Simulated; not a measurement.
# V2O2, PBE +U: a self-consistent calculation at fixed positions

Program: an electronic-structure code (development build), plane waves with its own PAW datasets. The cell is a known structure type with other elements put in, at an estimated volume. It was generated, and needn't be a real material.

## Input

Lengths are in Å, energies in eV and positions fractional. Keys for the starting density, mixing and convergence are left out.

```yaml
crystal:
  lattice:
    - [4.45896091, 2.22948045, 2.22948045]
    - [2.22948045, 4.45896091, 2.22948045]
    - [2.22948045, 2.22948045, 4.45896091]
  atoms:
    - { symbol: V, position: [0.0, 0.0, 0.0], spin: 3.0 }
    - { symbol: V, position: [0.5, 0.5, 0.5], spin: -3.0 }
    - { symbol: O, position: [0.25, 0.25, 0.25] }
    - { symbol: O, position: [0.75, 0.75, 0.75] }
kpoints:
  mp_grid: { grid: [7, 7, 7], shift: [0.0, 0.0, 0.0] }
magnetization:
  spin_polarized: true
scf:
  occupations: { method: fermi_dirac }
hamiltonian:
  pseudopotentials: { kind: paw }
  xc: pbe
  hubbard:
    projectors: all-electron-ortho-atomic
    sites: [{ species: V, l: d, u_eff: 5.43 }]
basis:
  ecutwfc: 420
```

## Result

- Free energy: -6957.2047 eV per cell, -1739.3012 eV per atom (its zero depends on the PAW datasets)
- Energy extrapolated to zero smearing: -6957.2047 eV per cell
- Valence electrons: 38
- k-points at the start of the run: 44
- Spin: collinear
- Total spin moment of the cell: about 0.0 μB

Electrons near each atom are the smooth valence density's integral over a sphere (radii in Å: V 1.40, O 0.95). The spheres may overlap, only waves up to 11 Å⁻¹ are summed, and the values aren't ionic charges. The spin moments are the program's own, from other spheres that don't overlap.

| Atom | Electrons | Spin moment, μB |
|---|---|---|
| V 1 | 12.07 | 2.35 |
| V 2 | 12.07 | -2.35 |
| O 3 | 5.74 | 0.00 |
| O 4 | 5.74 | 0.00 |

Long-wave Fourier components of the smooth valence density, as its integral over the cell times exp(-iG·r), in electrons:

| h k l | d, Å | Re | Im |
|---|---|---|---|
| 0 1 1 | 2.574 | 6.87 | 0.00 |
| 1 0 1 | 2.574 | 6.87 | 0.00 |
| 1 1 0 | 2.574 | 6.87 | 0.00 |
| 2 2 2 | 2.574 | 6.88 | 0.00 |
| 1 1 2 | 2.229 | 20.0 | 0.00 |
| 1 2 1 | 2.229 | 20.0 | 0.00 |
| 2 1 1 | 2.229 | 20.0 | 0.00 |
| 0 1 -1 | 1.577 | 12.3 | 0.00 |
| 1 0 -1 | 1.577 | 12.3 | 0.00 |
| 1 -1 0 | 1.577 | 12.3 | 0.00 |
| 2 3 3 | 1.577 | 12.4 | 0.00 |
| 3 2 3 | 1.577 | 12.4 | 0.00 |
| 3 3 2 | 1.577 | 12.4 | 0.00 |
| 0 0 2 | 1.344 | 3.33 | 0.00 |

This state isn't known to be the ground state.
